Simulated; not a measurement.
# N2Ba2, PBE: a self-consistent calculation at fixed positions

Program: an electronic-structure code (development build), plane waves with its own PAW datasets. The cell is a known structure type with other elements put in, then strained and with its atoms displaced. It was generated, and needn't be a real material.

## Input

Lengths are in Å, energies in eV and positions fractional. Keys for the starting density, mixing and convergence are left out.

```yaml
crystal:
  lattice:
    - [4.086699, 0.006984, 0.005813]
    - [-2.037301, 3.536515, -0.003238]
    - [0.00583, -2.360652, 6.961977]
  atoms:
    - { symbol: "N", position: [0.507858, 0.015337, 0.505571] }
    - { symbol: Ba, position: [0.232358, 0.490017, 0.723336] }
    - { symbol: Ba, position: [0.76217, 0.502077, 0.274926] }
    - { symbol: "N", position: [0.006643, 0.017172, 0.002985] }
kpoints:
  mp_grid: { grid: [5, 5, 3], shift: [0.0, 0.5, 0.0] }
magnetization:
  spin_polarized: false
scf:
  occupations: { method: fermi_dirac }
  lower_state_search: "off"
hamiltonian:
  pseudopotentials: { kind: paw }
  xc: pbe
basis:
  ecutwfc: 420
```

## Result

- Free energy: -12666.4765 eV per cell, -3166.6191 eV per atom (its zero depends on the PAW datasets)
- Energy extrapolated to zero smearing: -12666.3327 eV per cell
- Valence electrons: 30
- k-points at the start of the run: 38
- Spin: not polarised

Electrons near each atom are the smooth valence density's integral over a sphere (radii in Å: N 1.02, Ba 1.40). The spheres may overlap, only waves up to 11 Å⁻¹ are summed, and the values aren't ionic charges.

| Atom | Electrons |
|---|---|
| N 1 | 4.55 |
| Ba 2 | 7.39 |
| Ba 3 | 7.38 |
| N 4 | 4.40 |

Long-wave Fourier components of the smooth valence density, as its integral over the cell times exp(-iG·r), in electrons:

| h k l | d, Å | Re | Im |
|---|---|---|---|
| 0 0 1 | 6.962 | -2.56 | 0.07 |
| 1 0 0 | 3.496 | 0.73 | 0.05 |
| 0 1 -1 | 3.490 | 0.99 | -0.08 |
| 1 -1 0 | 3.483 | -0.58 | 0.08 |
| 0 0 2 | 3.481 | -0.54 | -0.51 |
| 1 0 -1 | 3.354 | -0.72 | -0.24 |
| 0 1 0 | 3.352 | -0.77 | -0.97 |
| 1 -1 1 | 3.350 | -0.55 | 0.24 |
| 1 0 1 | 2.936 | 13.2 | -0.36 |
| 0 1 -2 | 2.930 | 13.1 | -0.24 |
| 1 -1 -1 | 2.923 | 13.3 | 0.49 |
| 1 -1 2 | 2.701 | 1.99 | 0.16 |
| 0 1 1 | 2.700 | 1.04 | 0.05 |
| 1 0 -2 | 2.700 | 1.20 | -0.06 |

This state isn't known to be the ground state.
